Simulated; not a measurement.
# Hg2Pr2Cs2Se6, PBE +U: a self-consistent calculation at fixed positions

Program: an electronic-structure code (development build), plane waves with its own PAW datasets. The cell is strained, with displaced atoms. It was generated, and needn't be a real material.

## Input

Lengths are in Å, energies in eV and positions fractional. Keys for the starting density, mixing and convergence are left out.

```yaml
crystal:
  lattice:
    - [4.341959, 0.000757, 0.000671]
    - [2.169607, -7.879691, -0.00097]
    - [-0.001739, -0.001865, -11.245833]
  atoms:
    - { symbol: Hg, position: [0.438066, 0.100765, 0.741102] }
    - { symbol: Hg, position: [0.534809, 0.922009, 0.251361] }
    - { symbol: Pr, position: [0.010519, 0.009041, 0.999359] }
    - { symbol: Pr, position: [0.978348, 0.996938, 0.509881] }
    - { symbol: Cs, position: [0.753611, 0.514295, 0.761267] }
    - { symbol: Cs, position: [0.237887, 0.487668, 0.255652] }
    - { symbol: Se, position: [0.384158, 0.244941, 0.945077] }
    - { symbol: Se, position: [0.618908, 0.75502, 0.456319] }
    - { symbol: Se, position: [0.623455, 0.756402, 0.04054] }
    - { symbol: Se, position: [0.369926, 0.244869, 0.550874] }
    - { symbol: Se, position: [0.02612, 0.886128, 0.749558] }
    - { symbol: Se, position: [0.95287, 0.127364, 0.245254] }
kpoints:
  mp_grid: { grid: [4, 3, 2], shift: [0.0, 0.0, 0.0] }
magnetization:
  spin_polarized: false
scf:
  occupations: { method: fermi_dirac }
hamiltonian:
  pseudopotentials: { kind: paw }
  xc: pbe
  hubbard: { projectors: atomic, sites: [{ species: Pr, l: f, u_eff: 7.14 }] }
basis:
  ecutwfc: 420
```

## Result

- Free energy: -85661.7515 eV per cell, -7138.4793 eV per atom (its zero depends on the PAW datasets)
- Energy extrapolated to zero smearing: -85661.7514 eV per cell
- Valence electrons: 180
- k-points at the start of the run: 14
- Spin: not polarised

Electrons near each atom are the smooth valence density's integral over a sphere (radii in Å: Hg 1.40, Pr 1.40, Cs 1.40, Se 1.40). The spheres may overlap, only waves up to 11 Å⁻¹ are summed, and the values aren't ionic charges.

| Atom | Electrons |
|---|---|
| Hg 1 | 18.74 |
| Hg 2 | 18.61 |
| Pr 3 | 10.31 |
| Pr 4 | 10.33 |
| Cs 5 | 6.70 |
| Cs 6 | 6.69 |
| Se 7 | 15.12 |
| Se 8 | 15.05 |
| Se 9 | 15.03 |
| Se 10 | 15.17 |
| Se 11 | 15.12 |
| Se 12 | 15.09 |

Eigenvalues of the Hubbard occupation matrices (for one spin):

- Pr 3 4f: 0.00 0.01 0.01 0.02 0.02 0.02 1.00
- Pr 4 4f: 0.01 0.01 0.01 0.02 0.02 0.02 1.00

Long-wave Fourier components of the smooth valence density, as its integral over the cell times exp(-iG·r), in electrons:

| h k l | d, Å | Re | Im |
|---|---|---|---|
| 0 0 1 | 11.246 | -0.54 | 2.77 |
| 0 1 0 | 7.880 | 62.6 | -3.45 |
| 0 1 1 | 6.455 | 14.1 | -0.13 |
| 0 1 -1 | 6.452 | -15.7 | -0.57 |
| 0 0 2 | 5.623 | -8.66 | -1.31 |
| 0 1 2 | 4.578 | -18.9 | 0.38 |
| 0 1 -2 | 4.576 | -15.6 | 8.36 |
| 1 0 0 | 4.186 | -25.1 | -0.44 |
| 1 1 0 | 4.186 | -30.2 | 0.19 |
| 0 2 0 | 3.940 | -12.3 | -2.43 |
| 1 0 -1 | 3.924 | -15.0 | 0.17 |
| 1 1 -1 | 3.923 | 23.5 | -1.09 |
| 1 0 1 | 3.923 | 16.6 | 0.80 |
| 1 1 1 | 3.922 | -20.0 | -2.84 |

This state isn't known to be the ground state.
